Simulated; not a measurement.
# Pd2F4, PBE0: a self-consistent calculation at fixed positions

Program: an electronic-structure code (development build), plane waves with its own PAW datasets. The cell is strained, with displaced atoms. It was generated, and needn't be a real material.

## Input

Lengths are in Å, energies in eV and positions fractional. Keys for the starting density, mixing and convergence are left out.

```yaml
crystal:
  lattice:
    - [5.035939, 0.039013, 0.073904]
    - [0.039013, 5.168201, -0.156196]
    - [0.050537, -0.106809, 3.340195]
  atoms:
    - { symbol: Pd, position: [0.024745, 0.019937, 0.974356], spin: 1.0 }
    - { symbol: Pd, position: [0.496206, 0.496659, 0.516876], spin: 1.0 }
    - { symbol: F, position: [0.311554, 0.325915, 0.043676], spin: 0.0 }
    - { symbol: F, position: [0.19183, 0.812174, 0.489971], spin: 0.0 }
    - { symbol: F, position: [0.660281, 0.693798, 0.996489], spin: 0.0 }
    - { symbol: F, position: [0.822066, 0.17729, 0.507019], spin: 0.0 }
kpoints:
  mp_grid: { grid: [4, 4, 5], shift: [0, 0, 0] }
magnetization:
  spin_polarized: true
scf:
  occupations: { method: fermi_dirac, width: 0.0145 }
hamiltonian:
  pseudopotentials: { kind: paw }
  xc: pbe0
basis:
  ecutwfc: 420
```

## Result

- Free energy: -17178.5968 eV per cell, -2863.0995 eV per atom (its zero depends on the PAW datasets)
- Energy extrapolated to zero smearing: -17178.5968 eV per cell
- Valence electrons: 64
- k-points at the start of the run: 42
- Spin: collinear
- Total spin moment of the cell: about 4.0 μB

Electrons near each atom are the smooth valence density's integral over a sphere (radii in Å: Pd 1.40, F 0.96). The spheres may overlap, only waves up to 11 Å⁻¹ are summed, and the values aren't ionic charges. The spin moments are the program's own, from other spheres that don't overlap.

| Atom | Electrons | Spin moment, μB |
|---|---|---|
| Pd 1 | 16.90 | 1.41 |
| Pd 2 | 16.95 | 1.40 |
| F 3 | 6.76 | 0.18 |
| F 4 | 6.74 | 0.18 |
| F 5 | 6.73 | 0.17 |
| F 6 | 6.74 | 0.18 |

Long-wave Fourier components of the smooth valence density, as the integral over the cell of the density times exp(-iG·r), in electrons:

| h k l | d, Å | Re | Im |
|---|---|---|---|
| 0 1 0 | 5.160 | -0.01 | -1.66 |
| 1 0 0 | 5.034 | -0.95 | -3.39 |
| 1 1 0 | 3.634 | 29.8 | -3.37 |
| 1 -1 0 | 3.574 | 29.4 | 2.04 |
| 0 0 1 | 3.334 | -0.30 | 1.74 |
| 0 1 -1 | 2.884 | 14.0 | -2.02 |
| 1 0 1 | 2.820 | 11.0 | -0.45 |
| 1 0 -1 | 2.741 | 13.9 | -2.46 |
| 0 1 1 | 2.724 | 12.0 | 0.35 |
| 0 2 0 | 2.580 | 6.64 | -1.69 |
| 1 -1 1 | 2.521 | 15.8 | 2.13 |
| 2 0 0 | 2.517 | 6.99 | -2.98 |
| 1 1 -1 | 2.484 | -17.6 | -6.59 |
| 1 1 1 | 2.430 | -14.4 | -0.07 |

This state isn't known to be the ground state.
